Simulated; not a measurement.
# Ni2Cr2O8, PBE +U: a self-consistent calculation at fixed positions

Program: an electronic-structure code (development build), plane waves with its own PAW datasets. The cell matches entry 1008105 of the Crystallography Open Database, at 1.022 times its volume per atom.

## Input

Lengths are in Å, energies in eV and positions fractional. Keys for the starting density, mixing and convergence are left out.

```yaml
crystal:
  lattice:
    - [2.76183527, 4.13973121, 0.0]
    - [2.76183527, -4.13973121, 0.0]
    - [0.0, 0.0, -6.17132193]
  atoms:
    - { symbol: Ni, position: [0.0, 0.0, 0.0] }
    - { symbol: Ni, position: [0.0, 0.0, 0.5] }
    - { symbol: Cr, position: [0.35, 0.65, 0.75] }
    - { symbol: Cr, position: [0.65, 0.35, 0.25] }
    - { symbol: O, position: [0.239, 0.761, 0.964] }
    - { symbol: O, position: [0.761, 0.239, 0.464] }
    - { symbol: O, position: [0.761, 0.239, 0.036] }
    - { symbol: O, position: [0.239, 0.761, 0.536] }
    - { symbol: O, position: [0.737, 0.799, 0.75] }
    - { symbol: O, position: [0.263, 0.201, 0.25] }
    - { symbol: O, position: [0.799, 0.737, 0.25] }
    - { symbol: O, position: [0.201, 0.263, 0.75] }
kpoints:
  mp_grid: { grid: [4, 4, 3], shift: [0.5, 0.5, 0.5] }
magnetization:
  spin_polarized: true
scf:
  occupations: { method: fermi_dirac, width: 0.0109 }
hamiltonian:
  pseudopotentials: { kind: paw }
  xc: pbe
  hubbard:
    projectors: all-electron-ortho-atomic
    sites:
      - { species: Cr, l: d, u: 2.12, j: 0.97 }
      - { species: Ni, l: d, u: 5.49, j: 0.68 }
basis:
  ecutwfc: 420
```

## Result

- Free energy: -22967.0032 eV per cell, -1913.9169 eV per atom (its zero depends on the PAW datasets)
- Energy extrapolated to zero smearing: -22967.0032 eV per cell
- Valence electrons: 112
- k-points at the start of the run: 24 (the crystal's symmetry wasn't imposed)
- Spin: collinear
- Total spin moment of the cell: about 0.0 μB

Electrons near each atom are the smooth valence density's integral over a sphere (radii in Å: Ni 1.38, Cr 1.40, O 0.95). The spheres may overlap, only waves up to 11 Å⁻¹ are summed, and the values aren't ionic charges. The spin moments are the program's own, from other spheres that don't overlap.

| Atom | Electrons | Spin moment, μB |
|---|---|---|
| Ni 1 | 17.83 | -1.64 |
| Ni 2 | 17.83 | 1.64 |
| Cr 3 | 16.23 | 0.00 |
| Cr 4 | 16.23 | 0.00 |
| O 5 | 5.71 | -0.01 |
| O 6 | 5.71 | 0.01 |
| O 7 | 5.71 | -0.01 |
| O 8 | 5.71 | 0.01 |
| O 9 | 5.68 | 0.00 |
| O 10 | 5.68 | 0.00 |
| O 11 | 5.68 | 0.00 |
| O 12 | 5.68 | 0.00 |

Long-wave Fourier components of the smooth valence density, as its integral over the cell times exp(-iG·r), in electrons:

| h k l | d, Å | Re | Im |
|---|---|---|---|
| 0 1 0 | 4.595 | 21.6 | 0.00 |
| 1 0 0 | 4.595 | 21.6 | 0.00 |
| 1 -1 0 | 4.140 | 22.2 | 0.00 |
| 0 1 1 | 3.686 | -20.5 | 0.00 |
| 0 1 -1 | 3.686 | 20.5 | 0.00 |
| 1 0 1 | 3.686 | 20.5 | 0.00 |
| 1 0 -1 | 3.686 | -20.5 | 0.00 |
| 1 -1 1 | 3.438 | -25.5 | 0.00 |
| 1 -1 -1 | 3.438 | 25.5 | 0.00 |
| 0 0 2 | 3.086 | 6.44 | 0.00 |
| 1 1 0 | 2.762 | 43.2 | 0.00 |
| 0 1 2 | 2.562 | 33.7 | 0.00 |
| 0 1 -2 | 2.562 | 33.7 | 0.00 |
| 1 0 2 | 2.562 | 33.7 | 0.00 |

This state isn't known to be the ground state.
